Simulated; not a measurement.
# Yb4Tl4, r2SCAN: a self-consistent calculation at fixed positions

Program: an electronic-structure code (development build), plane waves with its own PAW datasets. The cell is a known structure type with other elements put in, at an estimated volume. It was generated, and needn't be a real material.

## Input

Lengths are in Å, energies in eV and positions fractional. Keys for the starting density, mixing and convergence are left out.

```yaml
crystal:
  lattice:
    - [8.69680502, 0.0, 0.0]
    - [0.0, 4.89174385, 0.0]
    - [0.0, 0.0, 6.6291965]
  atoms:
    - { symbol: Yb, position: [0.1792, 0.25, 0.1273] }
    - { symbol: Yb, position: [0.3208, 0.75, 0.6273] }
    - { symbol: Yb, position: [0.6792, 0.25, 0.3727] }
    - { symbol: Yb, position: [0.8208, 0.75, 0.8727] }
    - { symbol: Tl, position: [0.0313, 0.25, 0.6107] }
    - { symbol: Tl, position: [0.4687, 0.75, 0.1107] }
    - { symbol: Tl, position: [0.5313, 0.25, 0.8893] }
    - { symbol: Tl, position: [0.9687, 0.75, 0.3893] }
kpoints:
  mp_grid: { grid: [2, 4, 3], shift: [0.0, 0.0, 0.0] }
magnetization:
  spin_polarized: false
scf:
  occupations: { method: fermi_dirac, width: 0.0197 }
  lower_state_search: standard
hamiltonian:
  pseudopotentials: { kind: paw }
  xc: r2scan
basis:
  ecutwfc: 500
```

## Result

- Free energy: -101059.4576 eV per cell, -12632.4322 eV per atom (its zero depends on the PAW datasets)
- Energy extrapolated to zero smearing: -101059.4466 eV per cell
- Valence electrons: 148
- k-points at the start of the run: 12
- Spin: not polarised

Electrons near each atom are the smooth valence density's integral over a sphere (radii in Å: Yb 1.40, Tl 1.40). The spheres may overlap, only waves up to 11 Å⁻¹ are summed, and the values aren't ionic charges.

| Atom | Electrons |
|---|---|
| Yb 1 | 21.89 |
| Yb 2 | 21.89 |
| Yb 3 | 21.89 |
| Yb 4 | 21.89 |
| Tl 5 | 11.38 |
| Tl 6 | 11.38 |
| Tl 7 | 11.38 |
| Tl 8 | 11.38 |

Long-wave Fourier components of the smooth valence density, as its integral over the cell times exp(-iG·r), in electrons:

| h k l | d, Å | Re | Im |
|---|---|---|---|
| 1 0 1 | 5.272 | -6.68 | 0.00 |
| 1 0 -1 | 5.272 | -6.68 | 0.00 |
| 2 0 0 | 4.348 | -14.1 | 0.00 |
| 0 1 1 | 3.936 | -30.8 | 0.00 |
| 0 1 -1 | 3.936 | 30.8 | 0.00 |
| 2 0 1 | 3.636 | -32.3 | 0.00 |
| 2 0 -1 | 3.636 | 32.3 | 0.00 |
| 1 1 1 | 3.586 | -40.4 | 0.00 |
| 1 1 -1 | 3.586 | -40.4 | 0.00 |
| 1 -1 1 | 3.586 | 40.4 | 0.00 |
| 1 -1 -1 | 3.586 | 40.4 | 0.00 |
| 0 0 2 | 3.315 | 3.29 | 0.00 |
| 2 1 0 | 3.250 | -65.0 | 0.00 |
| 2 -1 0 | 3.250 | 65.0 | 0.00 |

This state isn't known to be the ground state.
